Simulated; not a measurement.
# EuNd2NiO5, PBE: a self-consistent calculation at fixed positions

Program: an electronic-structure code (development build), plane waves with its own PAW datasets. The cell is a known structure type with other elements put in, at an estimated volume. It was generated, and needn't be a real material.

## Input

Lengths are in Å, energies in eV and positions fractional. Keys for the starting density, mixing and convergence are left out.

```yaml
crystal:
  lattice:
    - [0.0, 5.927242, 0.0]
    - [3.825929, 0.0, 0.0]
    - [1.912964, 2.963621, -5.819828]
  atoms:
    - { symbol: Eu, position: [0.0, 0.0, 0.0] }
    - { symbol: Nd, position: [0.7023, 0.2023, 0.5954] }
    - { symbol: Nd, position: [0.2977, 0.7977, 0.4046] }
    - { symbol: Ni, position: [0.5, 0.5, 0.0] }
    - { symbol: O, position: [0.112, 0.356, 0.288] }
    - { symbol: O, position: [0.6, 0.356, 0.288] }
    - { symbol: O, position: [0.888, 0.644, 0.712] }
    - { symbol: O, position: [0.4, 0.644, 0.712] }
    - { symbol: O, position: [0.5, 0.0, 0.0] }
kpoints:
  mp_grid: { grid: [4, 5, 3], shift: [0.5, 0.5, 0.5] }
magnetization:
  spin_polarized: false
scf:
  occupations: { method: fermi_dirac }
  lower_state_search: "off"
hamiltonian:
  pseudopotentials: { kind: paw }
  xc: pbe
basis:
  ecutwfc: 420
```

## Result

- Free energy: -32105.4995 eV per cell, -3567.2777 eV per atom (its zero depends on the PAW datasets)
- Energy extrapolated to zero smearing: -32104.5444 eV per cell
- Valence electrons: 93
- k-points at the start of the run: 30
- Spin: not polarised

Electrons near each atom are the smooth valence density's integral over a sphere (radii in Å: Eu 1.40, Nd 1.40, Ni 1.38, O 0.95). The spheres may overlap, only waves up to 11 Å⁻¹ are summed, and the values aren't ionic charges.

| Atom | Electrons |
|---|---|
| Eu 1 | 14.60 |
| Nd 2 | 11.62 |
| Nd 3 | 11.62 |
| Ni 4 | 17.93 |
| O 5 | 5.60 |
| O 6 | 5.60 |
| O 7 | 5.60 |
| O 8 | 5.60 |
| O 9 | 5.71 |

Long-wave Fourier components of the smooth valence density, as its integral over the cell times exp(-iG·r), in electrons:

| h k l | d, Å | Re | Im |
|---|---|---|---|
| 0 0 1 | 5.820 | 12.6 | 0.00 |
| 1 0 0 | 5.282 | -14.9 | 0.00 |
| 1 0 1 | 5.282 | -14.9 | 0.00 |
| 0 1 0 | 3.635 | -6.13 | 0.00 |
| 0 1 1 | 3.635 | -6.13 | 0.00 |
| 1 0 2 | 3.246 | 3.51 | 0.00 |
| 1 0 -1 | 3.246 | 3.51 | 0.00 |
| 1 -1 0 | 3.214 | 5.87 | 0.00 |
| 1 1 1 | 3.214 | 5.87 | 0.00 |
| 2 0 1 | 2.964 | 22.5 | 0.00 |
| 0 0 2 | 2.910 | 16.1 | 0.00 |
| 1 -1 1 | 2.814 | 27.9 | 0.00 |
| 1 1 0 | 2.814 | 27.9 | 0.00 |
| 1 1 2 | 2.814 | 27.9 | 0.00 |

This state isn't known to be the ground state.
